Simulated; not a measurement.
# Tl2IO4Lu, PBE: a self-consistent calculation at fixed positions

Program: an electronic-structure code (development build), plane waves with its own PAW datasets. The cell is a known structure type with other elements put in, at an estimated volume. It was generated, and needn't be a real material.

## Input

Lengths are in Å, energies in eV and positions fractional. Keys for the starting density, mixing and convergence are left out.

```yaml
crystal:
  lattice:
    - [3.823338, 0.0, 0.0]
    - [0.0, 3.823338, 0.0]
    - [0.0, 0.0, 9.425786]
  atoms:
    - { symbol: Tl, position: [0.5, 0.5, 0.7428] }
    - { symbol: Tl, position: [0.5, 0.5, 0.2572] }
    - { symbol: I, position: [0.0, 0.0, 0.5] }
    - { symbol: O, position: [0.5, 0.0, 0.86] }
    - { symbol: O, position: [0.0, 0.5, 0.86] }
    - { symbol: O, position: [0.5, 0.0, 0.14] }
    - { symbol: O, position: [0.0, 0.5, 0.14] }
    - { symbol: Lu, position: [0.0, 0.0, 0.0] }
kpoints:
  mp_grid: { grid: [5, 5, 2], shift: [0.0, 0.0, 0.0] }
magnetization:
  spin_polarized: false
scf:
  occupations: { method: fermi_dirac, width: 0.0108 }
  lower_state_search: "off"
hamiltonian:
  pseudopotentials: { kind: paw }
  xc: pbe
basis:
  ecutwfc: 420
```

## Result

- Free energy: -47403.1087 eV per cell, -5925.3886 eV per atom (its zero depends on the PAW datasets)
- Energy extrapolated to zero smearing: -47403.1074 eV per cell
- Valence electrons: 92
- k-points at the start of the run: 12
- Spin: not polarised

Electrons near each atom are the smooth valence density's integral over a sphere (radii in Å: Tl 1.40, I 1.40, O 0.95, Lu 1.40). The spheres may overlap, only waves up to 11 Å⁻¹ are summed, and the values aren't ionic charges.

| Atom | Electrons |
|---|---|
| Tl 1 | 11.29 |
| Tl 2 | 11.29 |
| I 3 | 15.07 |
| O 4 | 5.65 |
| O 5 | 5.65 |
| O 6 | 5.65 |
| O 7 | 5.65 |
| Lu 8 | 22.99 |

Long-wave Fourier components of the smooth valence density, as its integral over the cell times exp(-iG·r), in electrons:

| h k l | d, Å | Re | Im |
|---|---|---|---|
| 0 0 1 | 9.426 | 21.7 | 0.00 |
| 0 0 2 | 4.713 | 11.0 | 0.00 |
| 0 1 0 | 3.823 | 14.6 | 0.00 |
| 1 0 0 | 3.823 | 14.6 | 0.00 |
| 0 1 1 | 3.543 | 8.05 | 0.00 |
| 0 1 -1 | 3.543 | 8.05 | 0.00 |
| 1 0 1 | 3.543 | 8.05 | 0.00 |
| 1 0 -1 | 3.543 | 8.05 | 0.00 |
| 0 0 3 | 3.142 | -7.21 | 0.00 |
| 0 1 2 | 2.969 | 40.7 | 0.00 |
| 0 1 -2 | 2.969 | 40.7 | 0.00 |
| 1 0 2 | 2.969 | 40.7 | 0.00 |
| 1 0 -2 | 2.969 | 40.7 | 0.00 |
| 1 1 0 | 2.704 | 20.8 | 0.00 |

This state isn't known to be the ground state.
